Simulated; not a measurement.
# GeSn7Co2Li2, PBE +U: a self-consistent calculation at fixed positions

Program: an electronic-structure code (development build), plane waves with its own PAW datasets. The cell is a crystal's, with a point defect. It was generated, and needn't be a real material.

## Input

Lengths are in Å, energies in eV and positions fractional. Keys for the starting density, mixing and convergence are left out.

```yaml
crystal:
  lattice:
    - [0.046169, 6.715138, 0.129392]
    - [6.712294, 0.046169, 0.080455]
    - [3.311419, 3.271594, -5.511528]
  atoms:
    - { symbol: Ge, position: [0.697284, 0.517911, 0.239308] }
    - { symbol: Sn, position: [0.55098, 0.016259, 0.248698] }
    - { symbol: Sn, position: [0.049542, 0.194397, 0.252943] }
    - { symbol: Sn, position: [0.193598, 0.72377, 0.286576] }
    - { symbol: Sn, position: [0.826262, 0.246036, 0.706789] }
    - { symbol: Sn, position: [0.02277, 0.804792, 0.736528] }
    - { symbol: Sn, position: [0.508961, 0.982129, 0.724879] }
    - { symbol: Sn, position: [0.298153, 0.460786, 0.726698] }
    - { symbol: Co, position: [0.290472, 0.283522, 0.462294], spin: 3.0 }
    - { symbol: Co, position: [0.718366, 0.70305, 0.536562], spin: -3.0 }
    - { symbol: Li, position: [0.990365, 0.948779, 0.02621] }
    - { symbol: Li, position: [0.475663, 0.494381, 0.058666] }
kpoints:
  mp_grid: { grid: [3, 3, 3], shift: [0.0, 0.5, 0.5] }
magnetization:
  spin_polarized: true
scf:
  occupations: { method: fermi_dirac }
hamiltonian:
  pseudopotentials: { kind: paw }
  xc: pbe
  hubbard:
    sites: [{ species: Co, l: d, u_eff: 1.25 }]
    projectors: all-electron-ortho-atomic
basis:
  ecutwfc: 420
```

## Result

- Free energy: -57123.8762 eV per cell, -4760.3230 eV per atom (its zero depends on the PAW datasets)
- Energy extrapolated to zero smearing: -57123.7846 eV per cell
- Valence electrons: 152
- k-points at the start of the run: 14
- Spin: collinear
- Total spin moment of the cell: about -0.3 μB

Electrons near each atom are the smooth valence density's integral over a sphere (radii in Å: Ge 1.40, Sn 1.40, Co 1.39, Li 1.40). The spheres may overlap, only waves up to 11 Å⁻¹ are summed, and the values aren't ionic charges. The spin moments are the program's own, from other spheres that don't overlap.

| Atom | Electrons | Spin moment, μB |
|---|---|---|
| Ge 1 | 12.73 | 0.01 |
| Sn 2 | 12.18 | 0.01 |
| Sn 3 | 12.20 | 0.00 |
| Sn 4 | 12.22 | 0.00 |
| Sn 5 | 12.26 | 0.01 |
| Sn 6 | 12.22 | 0.01 |
| Sn 7 | 12.23 | 0.01 |
| Sn 8 | 12.26 | 0.01 |
| Co 9 | 16.60 | 0.57 |
| Co 10 | 16.34 | -1.16 |
| Li 11 | 2.88 | 0.01 |
| Li 12 | 2.99 | 0.00 |

Long-wave Fourier components of the smooth valence density, as its integral over the cell times exp(-iG·r), in electrons:

| h k l | d, Å | Re | Im |
|---|---|---|---|
| 1 0 0 | 5.860 | -5.10 | -1.07 |
| 0 1 0 | 5.821 | -1.93 | -1.12 |
| 0 1 1 | 5.700 | 2.03 | 4.28 |
| 1 0 1 | 5.665 | 1.39 | 4.33 |
| 0 0 1 | 5.612 | -35.0 | -2.50 |
| 1 1 1 | 4.776 | 2.30 | -0.03 |
| 1 -1 0 | 4.715 | 12.4 | 1.58 |
| 1 1 0 | 3.719 | -14.3 | 2.73 |
| 1 -1 -1 | 3.628 | -11.4 | 3.05 |
| 1 -1 1 | 3.591 | -24.2 | -4.37 |
| 1 1 2 | 3.561 | -29.3 | -1.93 |
| 2 0 1 | 3.356 | 0.28 | 2.41 |
| 0 2 1 | 3.355 | 8.55 | -0.88 |
| 1 0 -1 | 3.323 | 7.66 | -0.72 |

This state isn't known to be the ground state.
